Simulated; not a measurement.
# Tm2Cs2Se6Zn2, a composed functional: a self-consistent calculation at fixed positions

Program: an electronic-structure code (development build), plane waves with its own PAW datasets. The cell is a slab in vacuum. It was generated, and needn't be a real material.

## Input

Lengths are in Å, energies in eV and positions fractional. Keys for the starting density, mixing and convergence are left out.

```yaml
crystal:
  lattice:
    - [8.3342, 0.0, 0.0]
    - [0.199904, 10.841345, 0.0]
    - [0.0, 0.0, 20.49146522]
  atoms:
    - { symbol: Tm, position: [0.107956, 0.990362, 0.56255327] }
    - { symbol: Tm, position: [0.077191, 0.478225, 0.56629205] }
    - { symbol: Cs, position: [0.581733, 0.74046, 0.52004723] }
    - { symbol: Cs, position: [0.481135, 0.245181, 0.41480684] }
    - { symbol: Se, position: [0.259306, 0.928212, 0.44950947] }
    - { symbol: Se, position: [0.839956, 0.442302, 0.50016642] }
    - { symbol: Se, position: [0.824215, 0.0549, 0.50330719] }
    - { symbol: Se, position: [0.264476, 0.554625, 0.45070339] }
    - { symbol: Se, position: [0.013143, 0.733123, 0.58519316] }
    - { symbol: Se, position: [0.21325, 0.240676, 0.55915154] }
    - { symbol: Zn, position: [0.129237, 0.740947, 0.46165943] }
    - { symbol: Zn, position: [0.97248, 0.267116, 0.48635432] }
kpoints:
  mp_grid: { grid: [2, 2, 1], shift: [0.5, 0.0, 0.0] }
magnetization:
  spin_polarized: false
scf:
  occupations: { method: fermi_dirac, width: 0.0279 }
  lower_state_search: "off"
hamiltonian:
  pseudopotentials: { kind: paw }
  xc: { exchange: { slater: 0.54, b88: 0.46 }, correlation: lda }
efield:
  axis: 3
  dipole_correction: true
basis:
  ecutwfc: 420
```

## Result

- Free energy: -76202.9084 eV per cell, -6350.2424 eV per atom (its zero depends on the PAW datasets)
- Energy extrapolated to zero smearing: -76202.8182 eV per cell
- Valence electrons: 184
- k-points at the start of the run: 2
- Spin: not polarised

Electrons near each atom are the smooth valence density's integral over a sphere (radii in Å: Tm 1.40, Cs 1.40, Se 1.40, Zn 1.40). The spheres may overlap, only waves up to 11 Å⁻¹ are summed, and the values aren't ionic charges.

| Atom | Electrons |
|---|---|
| Tm 1 | 20.83 |
| Tm 2 | 20.97 |
| Cs 3 | 6.67 |
| Cs 4 | 6.66 |
| Se 5 | 15.03 |
| Se 6 | 15.24 |
| Se 7 | 14.92 |
| Se 8 | 14.99 |
| Se 9 | 14.97 |
| Se 10 | 15.04 |
| Zn 11 | 11.28 |
| Zn 12 | 11.34 |

Long-wave Fourier components of the smooth valence density, as its integral over the cell times exp(-iG·r), in electrons:

| h k l | d, Å | Re | Im |
|---|---|---|---|
| 0 0 1 | 20.491 | -172 | 15.1 |
| 0 1 0 | 10.841 | -3.25 | -0.33 |
| 0 0 2 | 10.246 | 138 | -26.0 |
| 0 1 1 | 9.583 | 2.07 | 0.77 |
| 0 1 -1 | 9.583 | 3.67 | 1.65 |
| 1 0 0 | 8.333 | 72.1 | -46.9 |
| 1 0 1 | 7.719 | -64.6 | 65.4 |
| 1 0 -1 | 7.719 | -69.9 | 17.9 |
| 0 1 2 | 7.447 | -2.47 | -3.19 |
| 0 1 -2 | 7.447 | -1.29 | -4.03 |
| 0 0 3 | 6.830 | -93.1 | 29.7 |
| 1 1 0 | 6.666 | 6.83 | -1.07 |
| 1 -1 0 | 6.549 | -17.8 | -4.22 |
| 1 0 2 | 6.465 | 49.9 | -67.9 |

This state isn't known to be the ground state.
